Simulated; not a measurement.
# O4Ga2Rb2, r2SCAN: a self-consistent calculation at fixed positions

Program: an electronic-structure code (development build), plane waves with its own PAW datasets. The cell is a known structure type with other elements put in, at an estimated volume. It was generated, and needn't be a real material.

## Input

Lengths are in Å, energies in eV and positions fractional. Keys for the starting density, mixing and convergence are left out.

```yaml
crystal:
  lattice:
    - [0.0, 4.048345, 4.048345]
    - [4.048345, 0.0, 4.048345]
    - [4.048345, 4.048345, 0.0]
  atoms:
    - { symbol: O, position: [0.125, 0.125, 0.125] }
    - { symbol: O, position: [0.625, 0.125, 0.125] }
    - { symbol: O, position: [0.125, 0.125, 0.625] }
    - { symbol: O, position: [0.125, 0.625, 0.125] }
    - { symbol: Ga, position: [0.0, 0.0, 0.0] }
    - { symbol: Ga, position: [0.25, 0.25, 0.25] }
    - { symbol: Rb, position: [0.5, 0.5, 0.5] }
    - { symbol: Rb, position: [0.75, 0.75, 0.75] }
kpoints:
  mp_grid: { grid: [4, 4, 4], shift: [0.0, 0.0, 0.0] }
magnetization:
  spin_polarized: false
scf:
  occupations: { method: fermi_dirac, width: 0.0987 }
  lower_state_search: "off"
hamiltonian:
  pseudopotentials: { kind: paw }
  xc: r2scan
basis:
  ecutwfc: 500
```

## Result

- Free energy: -16415.4081 eV per cell, -2051.9260 eV per atom (its zero depends on the PAW datasets)
- Energy extrapolated to zero smearing: -16415.4081 eV per cell
- Valence electrons: 68
- k-points at the start of the run: 8
- Spin: not polarised

Electrons near each atom are the smooth valence density's integral over a sphere (radii in Å: O 0.95, Ga 1.40, Rb 1.40). The spheres may overlap, only waves up to 11 Å⁻¹ are summed, and the values aren't ionic charges.

| Atom | Electrons |
|---|---|
| O 1 | 5.88 |
| O 2 | 5.88 |
| O 3 | 5.88 |
| O 4 | 5.88 |
| Ga 5 | 14.31 |
| Ga 6 | 14.31 |
| Rb 7 | 7.48 |
| Rb 8 | 7.48 |

Long-wave Fourier components of the smooth valence density, as its integral over the cell times exp(-iG·r), in electrons:

| h k l | d, Å | Re | Im |
|---|---|---|---|
| 0 0 1 | 4.675 | 12.4 | -12.4 |
| 0 1 0 | 4.675 | 12.4 | -12.4 |
| 1 0 0 | 4.675 | 12.4 | -12.4 |
| 1 1 1 | 4.675 | 12.4 | 12.4 |
| 0 1 -1 | 2.863 | 25.2 | 0.00 |
| 1 0 -1 | 2.863 | 25.2 | 0.00 |
| 1 1 2 | 2.863 | 25.2 | 0.00 |
| 1 2 1 | 2.863 | 25.2 | 0.00 |
| 1 -1 0 | 2.863 | 25.2 | 0.00 |
| 2 1 1 | 2.863 | 25.2 | 0.00 |
| 1 1 -1 | 2.441 | -0.54 | 0.54 |
| 1 2 0 | 2.441 | -0.54 | -0.54 |
| 2 1 0 | 2.441 | -0.54 | -0.54 |
| 2 2 1 | 2.441 | -0.54 | 0.54 |

This state isn't known to be the ground state.
